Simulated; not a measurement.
# Tl3Pt3, PBEsol: a self-consistent calculation at fixed positions

Program: an electronic-structure code (development build), plane waves with its own PAW datasets. The cell is a known structure type with other elements put in, at an estimated volume, with no exact symmetry. It was generated, and needn't be a real material.

## Input

Lengths are in Å, energies in eV and positions fractional. Keys for the starting density, mixing and convergence are left out.

```yaml
crystal:
  lattice:
    - [2.80239337, 4.87245902, 0.00255956]
    - [-2.81803633, 4.88149062, 0.00330317]
    - [-0.00061534, 0.00280208, 4.65673473]
  atoms:
    - { symbol: Tl, position: [0.465462, 0.51842, 0.949854] }
    - { symbol: Tl, position: [0.544648, 0.957193, 0.014742] }
    - { symbol: Tl, position: [0.003872, 0.515435, 0.991926] }
    - { symbol: Pt, position: [0.028823, 0.003776, 0.027745] }
    - { symbol: Pt, position: [0.315419, 0.346498, 0.48965] }
    - { symbol: Pt, position: [0.649848, 0.649978, 0.487137] }
kpoints:
  mp_grid: { grid: [4, 4, 4], shift: [0.0, 0.0, 0.0] }
magnetization:
  spin_polarized: false
scf:
  occupations: { method: fermi_dirac }
  lower_state_search: "off"
hamiltonian:
  pseudopotentials: { kind: paw }
  xc: pbesol
basis:
  ecutwfc: 420
```

## Result

- Free energy: -71033.3787 eV per cell, -11838.8965 eV per atom (its zero depends on the PAW datasets)
- Energy extrapolated to zero smearing: -71033.3228 eV per cell
- Valence electrons: 93
- k-points at the start of the run: 36
- Spin: not polarised

Electrons near each atom are the smooth valence density's integral over a sphere (radii in Å: Tl 1.40, Pt 1.40). The spheres may overlap, only waves up to 11 Å⁻¹ are summed, and the values aren't ionic charges.

| Atom | Electrons |
|---|---|
| Tl 1 | 11.67 |
| Tl 2 | 11.61 |
| Tl 3 | 11.65 |
| Pt 4 | 16.91 |
| Pt 5 | 16.87 |
| Pt 6 | 16.91 |

Long-wave Fourier components of the smooth valence density, as its integral over the cell times exp(-iG·r), in electrons:

| h k l | d, Å | Re | Im |
|---|---|---|---|
| 1 1 0 | 4.877 | -7.66 | -2.16 |
| 0 1 0 | 4.877 | -12.4 | 4.22 |
| 1 0 0 | 4.863 | -9.26 | -3.89 |
| 0 0 1 | 4.657 | 13.8 | -1.99 |
| 1 1 1 | 3.370 | 12.5 | 1.92 |
| 0 1 1 | 3.369 | 18.0 | -0.95 |
| 0 1 -1 | 3.366 | 18.1 | 8.02 |
| 1 1 -1 | 3.366 | 14.4 | -0.84 |
| 1 0 1 | 3.364 | 17.0 | -2.88 |
| 1 0 -1 | 3.363 | 16.1 | 1.92 |
| 1 2 0 | 2.818 | 23.6 | -2.67 |
| 2 1 0 | 2.810 | 23.0 | -2.18 |
| 1 -1 0 | 2.810 | 24.5 | 5.34 |
| 2 2 0 | 2.438 | 12.6 | -6.41 |

This state isn't known to be the ground state.
